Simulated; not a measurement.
# O8Ta2In2, PBEsol with spin-orbit coupling: a self-consistent calculation at fixed positions

Program: an electronic-structure code (development build), plane waves with its own PAW datasets. The cell matches entry 4329321 of the Crystallography Open Database, at 1.002 times its volume per atom.

## Input

Lengths are in Å, energies in eV and positions fractional. Keys for the starting density, mixing and convergence are left out.

```yaml
crystal:
  lattice:
    - [4.832604, 0.0, 0.0]
    - [0.0, 5.777945, 0.0]
    - [-0.128323, 0.0, 5.158063]
  atoms:
    - { symbol: O, position: [0.23977, 0.11908, 0.59863] }
    - { symbol: O, position: [0.76023, 0.11908, 0.90137] }
    - { symbol: O, position: [0.76023, 0.88092, 0.40137] }
    - { symbol: O, position: [0.23977, 0.88092, 0.09863] }
    - { symbol: O, position: [0.28482, 0.39701, 0.06319] }
    - { symbol: O, position: [0.71518, 0.39701, 0.43681] }
    - { symbol: O, position: [0.71518, 0.60299, 0.93681] }
    - { symbol: O, position: [0.28482, 0.60299, 0.56319] }
    - { symbol: Ta, position: [0.5, 0.67397, 0.25] }
    - { symbol: Ta, position: [0.5, 0.32603, 0.75] }
    - { symbol: In, position: [0.0, 0.17845, 0.25] }
    - { symbol: In, position: [0.0, 0.82155, 0.75] }
kpoints:
  mp_grid: { grid: [4, 3, 4], shift: [0.0, 0.5, 0.5] }
magnetization:
  noncollinear: true
  spin_orbit: true
scf:
  occupations: { method: methfessel_paxton, width: 0.0127 }
hamiltonian:
  pseudopotentials: { kind: paw_fr }
  xc: pbesol
basis:
  ecutwfc: 420
```

## Result

- Free energy: -35207.0096 eV per cell, -2933.9175 eV per atom (its zero depends on the PAW datasets)
- Energy extrapolated to zero smearing: -35207.0096 eV per cell
- Valence electrons: 100
- k-points at the start of the run: 16
- Spin: spinor wavefunctions, with every site's spin moment under 0.01 μB

Electrons near each atom are the smooth valence density's integral over a sphere (radii in Å: O 0.95, Ta 1.40, In 1.40). The spheres may overlap, only waves up to 11 Å⁻¹ are summed, and the values aren't ionic charges.

| Atom | Electrons |
|---|---|
| O 1 | 5.76 |
| O 2 | 5.76 |
| O 3 | 5.76 |
| O 4 | 5.76 |
| O 5 | 5.77 |
| O 6 | 5.77 |
| O 7 | 5.77 |
| O 8 | 5.77 |
| Ta 9 | 11.97 |
| Ta 10 | 11.97 |
| In 11 | 11.64 |
| In 12 | 11.64 |

Long-wave Fourier components of the smooth valence density, as its integral over the cell times exp(-iG·r), in electrons:

| h k l | d, Å | Re | Im |
|---|---|---|---|
| 0 1 0 | 5.778 | -1.56 | 0.00 |
| 1 0 0 | 4.831 | -2.09 | 0.00 |
| 0 1 1 | 3.848 | 1.61 | 0.00 |
| 0 1 -1 | 3.848 | -1.61 | 0.00 |
| 1 1 0 | 3.706 | 19.2 | 0.00 |
| 1 -1 0 | 3.706 | 19.2 | 0.00 |
| 1 1 -1 | 3.037 | 23.9 | 0.00 |
| 1 -1 -1 | 3.037 | -23.9 | 0.00 |
| 1 1 1 | 2.983 | -23.1 | 0.00 |
| 1 -1 1 | 2.983 | 23.1 | 0.00 |
| 0 2 0 | 2.889 | -10.1 | 0.00 |
| 0 0 2 | 2.579 | -7.23 | 0.00 |
| 0 2 1 | 2.521 | -3.54 | 0.00 |
| 0 2 -1 | 2.521 | 3.54 | 0.00 |

This state isn't known to be the ground state.
